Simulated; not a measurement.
# AlPO4, a composed functional: a self-consistent calculation at fixed positions

Program: an electronic-structure code (development build), plane waves with its own PAW datasets. The cell is strained, with displaced atoms. It was generated, and needn't be a real material.

## Input

Lengths are in Å, energies in eV and positions fractional. Keys for the starting density, mixing and convergence are left out.

```yaml
crystal:
  lattice:
    - [-2.342, 2.401897, 3.287675]
    - [2.400871, -2.459596, 3.373336]
    - [2.46217, 2.579766, -3.330075]
  atoms:
    - { symbol: Al, position: [0.955223, 0.972443, 0.981059] }
    - { symbol: P, position: [0.173269, 0.754489, 0.484067] }
    - { symbol: O, position: [0.333627, 0.391222, 0.446585] }
    - { symbol: O, position: [0.606549, 0.118996, 0.952358] }
    - { symbol: O, position: [0.868103, 0.882366, 0.470427] }
    - { symbol: O, position: [0.153257, 0.640509, 0.095859] }
kpoints:
  mp_grid: { grid: [5, 5, 5], shift: [0.5, 0.0, 0.0] }
magnetization:
  spin_polarized: false
scf:
  occupations: { method: methfessel_paxton, width: 0.0178 }
  lower_state_search: "off"
hamiltonian:
  pseudopotentials: { kind: paw }
  xc: { exchange: r2scan, correlation: pbesol }
basis:
  ecutwfc: 500
```

## Result

- Free energy: -3583.5723 eV per cell, -597.2621 eV per atom (its zero depends on the PAW datasets)
- Energy extrapolated to zero smearing: -3583.5723 eV per cell
- Valence electrons: 32
- k-points at the start of the run: 63
- Spin: not polarised

Electrons near each atom are the smooth valence density's integral over a sphere (radii in Å: Al 1.40, P 1.39, O 0.95). The spheres may overlap, only waves up to 11 Å⁻¹ are summed, and the values aren't ionic charges.

| Atom | Electrons |
|---|---|
| Al 1 | 2.62 |
| P 2 | 6.66 |
| O 3 | 5.60 |
| O 4 | 5.65 |
| O 5 | 5.80 |
| O 6 | 5.77 |

Long-wave Fourier components of the smooth valence density, as its integral over the cell times exp(-iG·r), in electrons:

| h k l | d, Å | Re | Im |
|---|---|---|---|
| 0 1 -1 | 4.021 | -1.40 | -6.32 |
| 0 1 0 | 3.959 | 1.17 | 3.04 |
| 1 0 0 | 3.953 | 1.56 | -3.53 |
| 1 0 -1 | 3.891 | 1.65 | 5.03 |
| 0 0 1 | 3.565 | -1.96 | -4.02 |
| 1 -1 0 | 3.394 | -1.38 | 1.37 |
| 1 1 -1 | 3.330 | -3.74 | -0.51 |
| 1 -1 1 | 2.488 | -12.6 | -1.94 |
| 1 1 0 | 2.434 | 0.74 | 15.4 |
| 1 1 -2 | 2.433 | 2.59 | 12.8 |
| 1 -1 -1 | 2.429 | -13.7 | -0.42 |
| 0 2 -1 | 2.407 | -1.33 | -14.2 |
| 2 0 -1 | 2.348 | 1.49 | -13.8 |
| 0 1 -2 | 2.145 | -2.54 | -2.50 |

This state isn't known to be the ground state.
